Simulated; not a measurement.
# As2F4Li2, r2SCAN: a self-consistent calculation at fixed positions

Program: an electronic-structure code (development build), plane waves with its own PAW datasets. The cell is disordered. It was generated, and needn't be a real material.

## Input

Lengths are in Å, energies in eV and positions fractional. Keys for the starting density, mixing and convergence are left out.

```yaml
crystal:
  lattice:
    - [4.493506, 1.000027, -0.658663]
    - [-0.127286, 4.614419, 0.245164]
    - [1.210109, -0.59858, 5.238963]
  atoms:
    - { symbol: As, position: [0.227847, 0.838287, 0.603826] }
    - { symbol: As, position: [0.389233, 0.886437, 0.099159] }
    - { symbol: F, position: [0.725879, 0.72118, 0.547265] }
    - { symbol: F, position: [0.830194, 0.020147, 0.36006] }
    - { symbol: F, position: [0.434667, 0.234888, 0.483769] }
    - { symbol: F, position: [0.244274, 0.417585, 0.815836] }
    - { symbol: Li, position: [0.747554, 0.229858, 0.838898] }
    - { symbol: Li, position: [0.057243, 0.454827, 0.234868] }
kpoints:
  mp_grid: { grid: [4, 4, 4], shift: [0.0, 0.0, 0.0] }
magnetization:
  spin_polarized: false
scf:
  occupations: { method: methfessel_paxton, width: 0.0517 }
  lower_state_search: "off"
hamiltonian:
  pseudopotentials: { kind: paw }
  xc: r2scan
basis:
  ecutwfc: 500
```

## Result

- Free energy: -13374.2609 eV per cell, -1671.7826 eV per atom (its zero depends on the PAW datasets)
- Energy extrapolated to zero smearing: -13374.2609 eV per cell
- Valence electrons: 64
- k-points at the start of the run: 36
- Spin: not polarised

Electrons near each atom are the smooth valence density's integral over a sphere (radii in Å: As 1.40, F 0.96, Li 1.40). The spheres may overlap, only waves up to 11 Å⁻¹ are summed, and the values aren't ionic charges.

| Atom | Electrons |
|---|---|
| As 1 | 13.43 |
| As 2 | 13.61 |
| F 3 | 6.67 |
| F 4 | 6.67 |
| F 5 | 6.65 |
| F 6 | 6.66 |
| Li 7 | 2.32 |
| Li 8 | 2.45 |

Long-wave Fourier components of the smooth valence density, as its integral over the cell times exp(-iG·r), in electrons:

| h k l | d, Å | Re | Im |
|---|---|---|---|
| 0 0 1 | 5.386 | -12.5 | 1.99 |
| 1 0 0 | 4.563 | -9.19 | -15.5 |
| 0 1 0 | 4.533 | 14.0 | 11.5 |
| 0 1 -1 | 3.607 | -2.59 | 5.99 |
| 1 0 1 | 3.605 | 4.13 | -2.98 |
| 1 1 0 | 3.562 | 0.15 | -1.78 |
| 1 0 -1 | 3.370 | -10.6 | -7.34 |
| 0 1 1 | 3.344 | -3.46 | -11.5 |
| 1 1 -1 | 2.981 | -0.23 | -11.7 |
| 1 1 1 | 2.962 | -6.60 | -5.49 |
| 1 -1 0 | 2.955 | -8.71 | -0.29 |
| 1 -1 1 | 2.700 | -5.86 | 11.9 |
| 0 0 2 | 2.693 | 7.73 | -9.18 |
| 1 -1 -1 | 2.493 | -12.6 | 5.45 |

This state isn't known to be the ground state.
